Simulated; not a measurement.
# Pt2F8, PBE: a self-consistent calculation at fixed positions

Program: an electronic-structure code (development build), plane waves with its own PAW datasets. The cell is strained, with displaced atoms. It was generated, and needn't be a real material.

## Input

Lengths are in Å, energies in eV and positions fractional. Keys for the starting density, mixing and convergence are left out.

```yaml
crystal:
  lattice:
    - [-0.004261, 4.667813, 2.869086]
    - [0.041261, -4.637382, 2.819626]
    - [4.767436, -0.038727, -2.813296]
  atoms:
    - { symbol: Pt, position: [0.972147, 0.00057, 0.981875] }
    - { symbol: Pt, position: [0.740481, 0.233197, 0.490773] }
    - { symbol: F, position: [0.295891, 0.015036, 0.322159] }
    - { symbol: F, position: [0.696856, 0.951462, 0.703563] }
    - { symbol: F, position: [0.719591, 0.940074, 0.202393] }
    - { symbol: F, position: [0.759371, 0.528779, 0.800471] }
    - { symbol: F, position: [0.763845, 0.504856, 0.338374] }
    - { symbol: F, position: [0.186369, 0.474896, 0.694507] }
    - { symbol: F, position: [0.21042, 0.424436, 0.179013] }
    - { symbol: F, position: [0.248324, 0.040033, 0.84082] }
kpoints:
  mp_grid: { grid: [4, 4, 4], shift: [0.0, 0.5, 0.5] }
magnetization:
  spin_polarized: false
scf:
  occupations: { method: fermi_dirac }
  lower_state_search: "off"
hamiltonian:
  pseudopotentials: { kind: paw }
  xc: pbe
basis:
  ecutwfc: 420
```

## Result

- Free energy: -31501.2936 eV per cell, -3150.1294 eV per atom (its zero depends on the PAW datasets)
- Energy extrapolated to zero smearing: -31501.2932 eV per cell
- Valence electrons: 92
- k-points at the start of the run: 32
- Spin: not polarised

Electrons near each atom are the smooth valence density's integral over a sphere (radii in Å: Pt 1.40, F 0.96). The spheres may overlap, only waves up to 11 Å⁻¹ are summed, and the values aren't ionic charges.

| Atom | Electrons |
|---|---|
| Pt 1 | 18.06 |
| Pt 2 | 17.59 |
| F 3 | 6.71 |
| F 4 | 6.91 |
| F 5 | 6.75 |
| F 6 | 6.71 |
| F 7 | 6.70 |
| F 8 | 6.66 |
| F 9 | 6.71 |
| F 10 | 6.71 |

Long-wave Fourier components of the smooth valence density, as the integral over the cell of the density times exp(-iG·r), in electrons:

| h k l | d, Å | Re | Im |
|---|---|---|---|
| 0 0 1 | 4.785 | -0.19 | 1.31 |
| 1 -1 0 | 4.652 | 1.48 | 2.98 |
| 1 0 0 | 4.356 | 12.5 | 16.0 |
| 0 1 0 | 4.340 | 14.6 | -14.0 |
| 1 0 -1 | 4.335 | 14.6 | -16.9 |
| 0 1 -1 | 4.284 | 15.7 | 12.3 |
| 1 -1 -1 | 3.352 | 26.2 | 1.20 |
| 1 -1 1 | 3.319 | 25.3 | 4.26 |
| 1 1 -1 | 2.844 | -0.20 | 0.02 |
| 0 1 1 | 2.682 | 8.09 | 8.23 |
| 1 0 1 | 2.677 | 10.4 | -7.49 |
| 1 0 -2 | 2.662 | 10.7 | 7.55 |
| 0 1 -2 | 2.642 | 8.45 | -14.6 |
| 2 -1 -1 | 2.632 | 7.14 | 9.78 |

This state isn't known to be the ground state.
